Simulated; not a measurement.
# Bi4Pb2CdS9, PBE: a self-consistent calculation at fixed positions

Program: an electronic-structure code (development build), plane waves with its own PAW datasets. The cell is strained, with displaced atoms. It was generated, and needn't be a real material.

## Input

Lengths are in Å, energies in eV and positions fractional. Keys for the starting density, mixing and convergence are left out.

```yaml
crystal:
  lattice:
    - [-0.079101, 3.585641, 0.111847]
    - [6.799745, -1.922545, 0.004794]
    - [2.531234, -0.467449, -15.213507]
  atoms:
    - { symbol: Bi, position: [0.7683, 0.497199, 0.869543] }
    - { symbol: Bi, position: [0.253769, 0.50503, 0.126208] }
    - { symbol: Bi, position: [0.355634, 0.696671, 0.568514] }
    - { symbol: Bi, position: [0.638474, 0.294378, 0.43741] }
    - { symbol: Pb, position: [0.073671, 0.097163, 0.680483] }
    - { symbol: Pb, position: [0.955263, 0.904874, 0.317044] }
    - { symbol: Cd, position: [0.013373, 0.008391, 0.00087] }
    - { symbol: S, position: [0.63536, 0.26262, 0.042989] }
    - { symbol: S, position: [0.361653, 0.726379, 0.963061] }
    - { symbol: S, position: [0.084673, 0.21737, 0.837315] }
    - { symbol: S, position: [0.878779, 0.767546, 0.156093] }
    - { symbol: S, position: [0.001367, 0.018226, 0.494605] }
    - { symbol: S, position: [0.702266, 0.409945, 0.612013] }
    - { symbol: S, position: [0.294359, 0.593516, 0.386037] }
    - { symbol: S, position: [0.427702, 0.833274, 0.718839] }
    - { symbol: S, position: [0.598923, 0.189292, 0.267467] }
kpoints:
  mp_grid: { grid: [5, 3, 2], shift: [0.0, 0.0, 0.5] }
magnetization:
  spin_polarized: false
scf:
  occupations: { method: fermi_dirac }
  lower_state_search: "off"
hamiltonian:
  pseudopotentials: { kind: paw }
  xc: pbe
basis:
  ecutwfc: 420
```

## Result

- Free energy: -89775.5452 eV per cell, -5610.9716 eV per atom (its zero depends on the PAW datasets)
- Energy extrapolated to zero smearing: -89775.5169 eV per cell
- Valence electrons: 162
- k-points at the start of the run: 15
- Spin: not polarised

Electrons near each atom are the smooth valence density's integral over a sphere (radii in Å: Bi 1.40, Pb 1.40, Cd 1.40, S 1.32). The spheres may overlap, only waves up to 11 Å⁻¹ are summed, and the values aren't ionic charges.

| Atom | Electrons |
|---|---|
| Bi 1 | 12.64 |
| Bi 2 | 12.72 |
| Bi 3 | 12.76 |
| Bi 4 | 12.77 |
| Pb 5 | 12.12 |
| Pb 6 | 12.02 |
| Cd 7 | 18.68 |
| S 8 | 5.31 |
| S 9 | 5.30 |
| S 10 | 5.33 |
| S 11 | 5.38 |
| S 12 | 5.41 |
| S 13 | 5.37 |
| S 14 | 5.33 |
| S 15 | 5.41 |
| S 16 | 5.29 |

Long-wave Fourier components of the smooth valence density, as its integral over the cell times exp(-iG·r), in electrons:

| h k l | d, Å | Re | Im |
|---|---|---|---|
| 0 0 1 | 15.215 | 2.96 | 0.12 |
| 0 0 2 | 7.607 | 20.8 | -2.14 |
| 0 1 0 | 6.676 | 6.02 | -1.92 |
| 0 1 1 | 6.491 | 3.45 | 0.03 |
| 0 1 -1 | 5.795 | -3.30 | 0.14 |
| 0 1 2 | 5.450 | 8.41 | -0.90 |
| 0 0 3 | 5.072 | 15.0 | -0.85 |
| 0 1 -2 | 4.675 | -8.26 | -1.62 |
| 0 1 3 | 4.375 | 25.9 | 0.80 |
| 0 0 4 | 3.804 | -6.31 | -0.68 |
| 0 1 -3 | 3.769 | 53.4 | 2.08 |
| 0 1 4 | 3.547 | 53.2 | -1.42 |
| 1 -1 0 | 3.484 | 16.3 | -0.86 |
| 1 -1 -1 | 3.471 | 14.4 | 0.89 |

This state isn't known to be the ground state.
